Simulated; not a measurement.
# N4Be4Au2, r2SCAN with spin-orbit coupling: a self-consistent calculation at fixed positions

Program: an electronic-structure code (development build), plane waves with its own PAW datasets. The cell is a known structure type with other elements put in, at an estimated volume. It was generated, and needn't be a real material.

## Input

Lengths are in Å, energies in eV and positions fractional. Keys for the starting density, mixing and convergence are left out.

```yaml
crystal:
  lattice:
    - [-2.616359, 2.616359, 3.236494]
    - [2.616359, -2.616359, 3.236494]
    - [2.616359, 2.616359, -3.236494]
  atoms:
    - { symbol: "N", position: [0.3312, 0.8312, 0.1624] }
    - { symbol: "N", position: [0.8312, 0.6688, 0.5] }
    - { symbol: "N", position: [0.6688, 0.1688, 0.8376] }
    - { symbol: "N", position: [0.1688, 0.3312, 0.5] }
    - { symbol: Be, position: [0.8794, 0.3794, 0.2588] }
    - { symbol: Be, position: [0.3794, 0.1206, 0.5] }
    - { symbol: Be, position: [0.1206, 0.6206, 0.7412] }
    - { symbol: Be, position: [0.6206, 0.8794, 0.5] }
    - { symbol: Au, position: [0.25, 0.25, 0.0] }
    - { symbol: Au, position: [0.75, 0.75, 0.0] }
kpoints:
  mp_grid: { grid: [5, 5, 5], shift: [0.0, 0.0, 0.0] }
magnetization:
  noncollinear: true
  spin_orbit: true
scf:
  occupations: { method: fermi_dirac }
hamiltonian:
  pseudopotentials: { kind: paw_fr }
  xc: r2scan
basis:
  ecutwfc: 500
```

## Result

- Free energy: -28187.4204 eV per cell, -2818.7420 eV per atom (its zero depends on the PAW datasets)
- Energy extrapolated to zero smearing: -28187.3301 eV per cell
- Valence electrons: 66
- k-points at the start of the run: 18
- Spin: spinor wavefunctions, with every site's spin moment under 0.01 μB

Electrons near each atom are the smooth valence density's integral over a sphere (radii in Å: N 1.02, Be 1.31, Au 1.40). The spheres may overlap, only waves up to 11 Å⁻¹ are summed, and the values aren't ionic charges.

| Atom | Electrons |
|---|---|
| N 1 | 5.19 |
| N 2 | 5.19 |
| N 3 | 5.19 |
| N 4 | 5.19 |
| Be 5 | 4.96 |
| Be 6 | 4.96 |
| Be 7 | 4.96 |
| Be 8 | 4.96 |
| Au 9 | 17.78 |
| Au 10 | 17.78 |

Long-wave Fourier components of the smooth valence density, as its integral over the cell times exp(-iG·r), in electrons:

| h k l | d, Å | Re | Im |
|---|---|---|---|
| 0 0 1 | 3.700 | 21.6 | 0.00 |
| 1 -1 0 | 3.700 | 21.6 | 0.00 |
| 1 1 -1 | 3.236 | -7.14 | 0.00 |
| 1 -1 1 | 2.616 | 14.1 | 0.00 |
| 1 -1 -1 | 2.616 | 14.1 | 0.00 |
| 0 2 -1 | 2.436 | -22.5 | 0.00 |
| 1 1 0 | 2.436 | -22.5 | 0.00 |
| 1 1 -2 | 2.436 | -22.5 | 0.00 |
| 2 0 -1 | 2.436 | -22.5 | 0.00 |
| 0 1 1 | 2.201 | 6.85 | 0.00 |
| 0 1 -2 | 2.201 | -6.85 | 0.00 |
| 1 0 1 | 2.201 | -6.85 | 0.00 |
| 1 0 -2 | 2.201 | 6.85 | 0.00 |
| 1 -2 0 | 2.201 | -6.85 | 0.00 |

This state isn't known to be the ground state.
